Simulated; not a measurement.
# BeBi2Te4, HSE06: a self-consistent calculation at fixed positions

Program: an electronic-structure code (development build), plane waves with its own PAW datasets. The cell is a known structure type with other elements put in, at an estimated volume. It was generated, and needn't be a real material.

## Input

Lengths are in Å, energies in eV and positions fractional. Keys for the starting density, mixing and convergence are left out.

```yaml
crystal:
  lattice:
    - [2.172479, 3.762839, 0.0]
    - [-2.172479, 3.762839, 0.0]
    - [0.0, -2.508559, 13.672193]
  atoms:
    - { symbol: Be, position: [0.0, 0.0, 0.0] }
    - { symbol: Bi, position: [0.4249, 0.4249, 0.2747] }
    - { symbol: Bi, position: [0.5751, 0.5751, 0.7253] }
    - { symbol: Te, position: [0.1333, 0.1333, 0.3999] }
    - { symbol: Te, position: [0.8667, 0.8667, 0.6001] }
    - { symbol: Te, position: [0.2944, 0.2944, 0.8832] }
    - { symbol: Te, position: [0.7056, 0.7056, 0.1168] }
kpoints:
  mp_grid: { grid: [3, 3, 1], shift: [0, 0, 0] }
magnetization:
  spin_polarized: false
scf:
  occupations: { method: fermi_dirac, width: 0.1237 }
hamiltonian:
  pseudopotentials: { kind: paw }
  xc: hse06
basis:
  ecutwfc: 420
```

## Result

The hybrid ran on the mesh above. Its free energy and density were then corrected to a 5×5×2 mesh, by adding the change that a PBE run showed between the two meshes.

- Free energy: -52831.2451 eV per cell, -7547.3207 eV per atom (its zero depends on the PAW datasets)
- Valence electrons: 96
- k-points at the start of the run: 4
- Spin: not polarised

Electrons near each atom are the smooth valence density's integral over a sphere (radii in Å: Be 1.31, Bi 1.40, Te 1.40). The spheres may overlap, only waves up to 11 Å⁻¹ are summed, and the values aren't ionic charges.

| Atom | Electrons |
|---|---|
| Be 1 | 1.07 |
| Bi 2 | 12.65 |
| Bi 3 | 12.65 |
| Te 4 | 14.05 |
| Te 5 | 14.05 |
| Te 6 | 14.04 |
| Te 7 | 14.04 |

Long-wave Fourier components of the smooth valence density, as its integral over the cell times exp(-iG·r), in electrons:

| h k l | d, Å | Re | Im |
|---|---|---|---|
| 0 0 1 | 13.672 | -4.62 | 0.00 |
| 0 0 2 | 6.836 | -11.4 | 0.00 |
| 0 0 3 | 4.557 | 3.80 | 0.00 |
| 0 1 0 | 3.747 | -7.61 | 0.00 |
| 1 0 0 | 3.747 | -7.61 | 0.00 |
| 1 1 -1 | 3.747 | -7.61 | 0.00 |
| 0 1 -1 | 3.701 | -9.19 | 0.00 |
| 1 0 -1 | 3.701 | -9.19 | 0.00 |
| 1 1 0 | 3.701 | -9.19 | 0.00 |
| 0 1 1 | 3.533 | -16.6 | 0.00 |
| 1 0 1 | 3.533 | -16.6 | 0.00 |
| 1 1 -2 | 3.533 | -16.6 | 0.00 |
| 0 1 -2 | 3.420 | -17.9 | 0.00 |
| 1 0 -2 | 3.420 | -17.9 | 0.00 |

This state isn't known to be the ground state.
